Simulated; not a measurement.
# P2Fe2Se5, a composed functional: a self-consistent calculation at fixed positions

Program: an electronic-structure code (development build), plane waves with its own PAW datasets. The cell is a crystal's, with a point defect. It was generated, and needn't be a real material.

## Input

Lengths are in Å, energies in eV and positions fractional. Keys for the starting density, mixing and convergence are left out.

```yaml
crystal:
  lattice:
    - [6.273293, 0.122519, 0.07929]
    - [-3.030542, 5.505799, -0.002497]
    - [-3.017748, 1.839615, 6.508021]
  atoms:
    - { symbol: P, position: [0.564106, 0.444111, 0.662884] }
    - { symbol: Fe, position: [0.832302, 0.137458, 0.498023] }
    - { symbol: Fe, position: [0.177173, 0.85547, 0.474624] }
    - { symbol: Se, position: [0.626329, 0.052682, 0.764922] }
    - { symbol: Se, position: [0.195367, 0.419174, 0.759392] }
    - { symbol: P, position: [0.462215, 0.535981, 0.349186] }
    - { symbol: Se, position: [0.346231, 0.917126, 0.204411] }
    - { symbol: Se, position: [0.125499, 0.279589, 0.21427] }
    - { symbol: Se, position: [0.772005, 0.618713, 0.251688] }
kpoints:
  mp_grid: { grid: [4, 4, 3], shift: [0.5, 0.0, 0.0] }
magnetization:
  spin_polarized: false
scf:
  occupations: { method: fermi_dirac, width: 0.0227 }
  lower_state_search: "off"
hamiltonian:
  pseudopotentials: { kind: paw }
  xc: { exchange: { rpw86: 0.7, rpbe: 0.3 }, correlation: pbesol }
basis:
  ecutwfc: 420
```

## Result

- Free energy: -38045.1451 eV per cell, -4227.2383 eV per atom (its zero depends on the PAW datasets)
- Energy extrapolated to zero smearing: -38045.1365 eV per cell
- Valence electrons: 122
- k-points at the start of the run: 24
- Spin: not polarised

Electrons near each atom are the smooth valence density's integral over a sphere (radii in Å: P 1.39, Fe 1.40, Se 1.40). The spheres may overlap, only waves up to 11 Å⁻¹ are summed, and the values aren't ionic charges.

| Atom | Electrons |
|---|---|
| P 1 | 4.56 |
| Fe 2 | 15.02 |
| Fe 3 | 15.28 |
| Se 4 | 14.87 |
| Se 5 | 14.78 |
| P 6 | 5.31 |
| Se 7 | 14.85 |
| Se 8 | 15.10 |
| Se 9 | 15.12 |

Long-wave Fourier components of the smooth valence density, as its integral over the cell times exp(-iG·r), in electrons:

| h k l | d, Å | Re | Im |
|---|---|---|---|
| 0 0 1 | 6.533 | -24.2 | -16.0 |
| 1 0 0 | 5.383 | 5.32 | -10.6 |
| 0 1 0 | 5.334 | 11.4 | -8.61 |
| 1 -1 -1 | 5.163 | 29.1 | 14.8 |
| 0 1 1 | 4.865 | 6.25 | -1.54 |
| 1 0 -1 | 4.773 | -3.07 | 4.49 |
| 1 -1 0 | 4.743 | -12.1 | 13.2 |
| 1 0 1 | 3.727 | -16.0 | -13.5 |
| 0 1 -1 | 3.654 | -24.9 | -2.25 |
| 1 -1 -2 | 3.594 | -6.39 | -10.2 |
| 0 0 2 | 3.267 | -32.1 | -3.18 |
| 1 1 0 | 3.247 | -5.41 | -7.57 |
| 0 1 2 | 3.224 | 12.8 | 5.39 |
| 1 -1 1 | 3.190 | -15.7 | -8.90 |

This state isn't known to be the ground state.
